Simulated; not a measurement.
# Ba2Zn2F8, a composed functional: a self-consistent calculation at fixed positions

Program: an electronic-structure code (development build), plane waves with its own PAW datasets. The cell is a slab in vacuum. It was generated, and needn't be a real material.

## Input

Lengths are in Å, energies in eV and positions fractional. Keys for the starting density, mixing and convergence are left out.

```yaml
crystal:
  lattice:
    - [5.623068, 0.0, 0.0]
    - [-0.052042, -7.325612, 0.0]
    - [0.0, 0.0, 20.69090625]
  atoms:
    - { symbol: Ba, position: [0.551195, 0.441147, 0.58919151] }
    - { symbol: Ba, position: [0.037323, 0.740988, 0.44421781] }
    - { symbol: Zn, position: [0.012945, 0.233814, 0.50677821] }
    - { symbol: Zn, position: [0.51065, 0.933408, 0.53589214] }
    - { symbol: F, position: [0.794533, 0.46416, 0.49095668] }
    - { symbol: F, position: [0.314594, 0.728316, 0.5670272] }
    - { symbol: F, position: [0.278514, 0.394245, 0.48649845] }
    - { symbol: F, position: [0.765963, 0.766499, 0.54717944] }
    - { symbol: F, position: [0.669152, 0.150896, 0.51194386] }
    - { symbol: F, position: [0.200345, 0.035706, 0.52830481] }
    - { symbol: F, position: [0.987222, 0.151546, 0.41080849] }
    - { symbol: F, position: [0.494467, 0.857439, 0.44642693] }
kpoints:
  mp_grid: { grid: [3, 3, 1], shift: [0.5, 0.5, 0.0] }
magnetization:
  spin_polarized: false
scf:
  occupations: { method: fermi_dirac }
  lower_state_search: "off"
hamiltonian:
  pseudopotentials: { kind: paw }
  xc:
    exchange: { pbe: { weight: 1.0, kappa: 0.914, mu: 0.1153 } }
    correlation: pbe
efield:
  axis: 3
  dipole_correction: true
basis:
  ecutwfc: 420
```

## Result

- Free energy: -24626.1659 eV per cell, -2052.1805 eV per atom (its zero depends on the PAW datasets)
- Energy extrapolated to zero smearing: -24626.1583 eV per cell
- Valence electrons: 100
- k-points at the start of the run: 5
- Spin: not polarised

Electrons near each atom are the smooth valence density's integral over a sphere (radii in Å: Ba 1.40, Zn 1.40, F 0.96). The spheres may overlap, only waves up to 11 Å⁻¹ are summed, and the values aren't ionic charges.

| Atom | Electrons |
|---|---|
| Ba 1 | 7.35 |
| Ba 2 | 7.28 |
| Zn 3 | 11.76 |
| Zn 4 | 12.20 |
| F 5 | 6.68 |
| F 6 | 6.69 |
| F 7 | 6.66 |
| F 8 | 6.70 |
| F 9 | 6.70 |
| F 10 | 6.74 |
| F 11 | 6.63 |
| F 12 | 6.69 |

Long-wave Fourier components of the smooth valence density, as its integral over the cell times exp(-iG·r), in electrons:

| h k l | d, Å | Re | Im |
|---|---|---|---|
| 0 0 1 | 20.691 | -94.2 | 4.37 |
| 0 0 2 | 10.345 | 78.5 | -7.98 |
| 0 1 0 | 7.326 | 10.2 | -0.93 |
| 0 1 1 | 6.906 | -12.7 | -1.41 |
| 0 1 -1 | 6.906 | -7.62 | 4.19 |
| 0 0 3 | 6.897 | -57.5 | 10.5 |
| 0 1 2 | 5.979 | 14.1 | 0.56 |
| 0 1 -2 | 5.979 | 5.23 | -6.34 |
| 1 0 0 | 5.623 | -2.46 | 0.56 |
| 1 0 1 | 5.426 | 1.61 | -10.1 |
| 1 0 -1 | 5.426 | 2.55 | 8.91 |
| 0 0 4 | 5.173 | 36.4 | -12.2 |
| 0 1 3 | 5.022 | -13.7 | 4.79 |
| 0 1 -3 | 5.022 | -3.01 | 6.57 |

This state isn't known to be the ground state.
